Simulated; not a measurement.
# GeLiAl, PBE: a self-consistent calculation at fixed positions

Program: an electronic-structure code (development build), plane waves with its own PAW datasets. The cell matches entry 2014790 of the Crystallography Open Database, at 1.012 times its volume per atom.

## Input

Lengths are in Å, energies in eV and positions fractional. Keys for the starting density, mixing and convergence are left out.

```yaml
crystal:
  lattice:
    - [0.0, 3.000572, 3.000572]
    - [3.000572, 0.0, 3.000572]
    - [3.000572, 3.000572, 0.0]
  atoms:
    - { symbol: Ge, position: [0.5, 0.5, 0.5] }
    - { symbol: Li, position: [0.75, 0.75, 0.75] }
    - { symbol: Al, position: [0.25, 0.25, 0.25] }
kpoints:
  mp_grid: { grid: [5, 5, 5], shift: [0.0, 0.0, 0.0] }
magnetization:
  spin_polarized: false
scf:
  occupations: { method: fermi_dirac }
  lower_state_search: "off"
hamiltonian:
  pseudopotentials: { kind: paw }
  xc: pbe
basis:
  ecutwfc: 420
```

## Result

- Free energy: -5038.0118 eV per cell, -1679.3373 eV per atom (its zero depends on the PAW datasets)
- Energy extrapolated to zero smearing: -5038.0080 eV per cell
- Valence electrons: 20
- k-points at the start of the run: 10
- Spin: not polarised

Electrons near each atom are the smooth valence density's integral over a sphere (radii in Å: Ge 1.40, Li 1.40, Al 1.40). The spheres may overlap, only waves up to 11 Å⁻¹ are summed, and the values aren't ionic charges.

| Atom | Electrons |
|---|---|
| Ge 1 | 13.21 |
| Li 2 | 2.92 |
| Al 3 | 2.09 |

Long-wave Fourier components of the smooth valence density, as its integral over the cell times exp(-iG·r), in electrons:

| h k l | d, Å | Re | Im |
|---|---|---|---|
| 0 0 1 | 3.465 | -10.5 | 1.19 |
| 0 1 0 | 3.465 | -10.5 | 1.19 |
| 1 0 0 | 3.465 | -10.5 | 1.19 |
| 1 1 1 | 3.465 | -10.5 | -1.19 |
| 0 1 1 | 3.001 | 7.40 | 0.00 |
| 1 0 1 | 3.001 | 7.40 | 0.00 |
| 1 1 0 | 3.001 | 7.40 | 0.00 |
| 0 1 -1 | 2.122 | 9.03 | 0.00 |
| 1 0 -1 | 2.122 | 9.03 | 0.00 |
| 1 1 2 | 2.122 | 9.03 | 0.00 |
| 1 2 1 | 2.122 | 9.03 | 0.00 |
| 1 -1 0 | 2.122 | 9.03 | 0.00 |
| 2 1 1 | 2.122 | 9.03 | 0.00 |
| 0 1 2 | 1.809 | -6.59 | -1.58 |

This state isn't known to be the ground state.
